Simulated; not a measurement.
# Ba2Sb2Li2, r2SCAN: a self-consistent calculation at fixed positions

Program: an electronic-structure code (development build), plane waves with its own PAW datasets. The cell is strained, with displaced atoms. It was generated, and needn't be a real material.

## Input

Lengths are in Å, energies in eV and positions fractional. Keys for the starting density, mixing and convergence are left out.

```yaml
crystal:
  lattice:
    - [4.925671, 0.000732, -0.010747]
    - [-2.462201, 4.269137, 0.00058]
    - [-0.019778, -0.010187, 9.08773]
  atoms:
    - { symbol: Ba, position: [0.002024, 0.990406, 0.974192] }
    - { symbol: Ba, position: [0.010457, 0.013263, 0.483996] }
    - { symbol: Sb, position: [0.676794, 0.351026, 0.253716] }
    - { symbol: Sb, position: [0.296599, 0.715096, 0.739727] }
    - { symbol: Li, position: [0.360263, 0.680493, 0.266922] }
    - { symbol: Li, position: [0.686714, 0.386401, 0.752534] }
kpoints:
  mp_grid: { grid: [4, 4, 2], shift: [0.5, 0.5, 0.0] }
magnetization:
  spin_polarized: false
scf:
  occupations: { method: methfessel_paxton, width: 0.0292 }
  lower_state_search: "off"
hamiltonian:
  pseudopotentials: { kind: paw }
  xc: r2scan
basis:
  ecutwfc: 500
```

## Result

- Free energy: -25343.8998 eV per cell, -4223.9833 eV per atom (its zero depends on the PAW datasets)
- Energy extrapolated to zero smearing: -25343.8998 eV per cell
- Valence electrons: 56
- k-points at the start of the run: 16
- Spin: not polarised

Electrons near each atom are the smooth valence density's integral over a sphere (radii in Å: Ba 1.40, Sb 1.40, Li 1.40). The spheres may overlap, only waves up to 11 Å⁻¹ are summed, and the values aren't ionic charges.

| Atom | Electrons |
|---|---|
| Ba 1 | 7.35 |
| Ba 2 | 7.36 |
| Sb 3 | 13.20 |
| Sb 4 | 13.25 |
| Li 5 | 2.61 |
| Li 6 | 2.65 |

Long-wave Fourier components of the smooth valence density, as the integral over the cell of the density times exp(-iG·r), in electrons:

| h k l | d, Å | Re | Im |
|---|---|---|---|
| 0 0 1 | 9.088 | -1.58 | 0.49 |
| 0 0 2 | 4.544 | -16.7 | 2.63 |
| 0 1 0 | 4.269 | -0.79 | 2.39 |
| 1 0 0 | 4.267 | 0.47 | -0.83 |
| 1 -1 0 | 4.266 | -5.79 | -4.98 |
| 1 0 -1 | 3.870 | -16.1 | -1.63 |
| 0 1 -1 | 3.868 | 16.5 | -3.65 |
| 1 -1 -1 | 3.866 | 11.7 | 3.17 |
| 0 1 1 | 3.861 | -15.8 | 3.69 |
| 1 -1 1 | 3.858 | -10.2 | -4.70 |
| 1 0 1 | 3.855 | 16.9 | 3.40 |
| 1 0 -2 | 3.118 | 16.8 | -1.83 |
| 0 1 -2 | 3.115 | 15.5 | -3.75 |
| 1 -1 -2 | 3.114 | 19.8 | 1.15 |

This state isn't known to be the ground state.
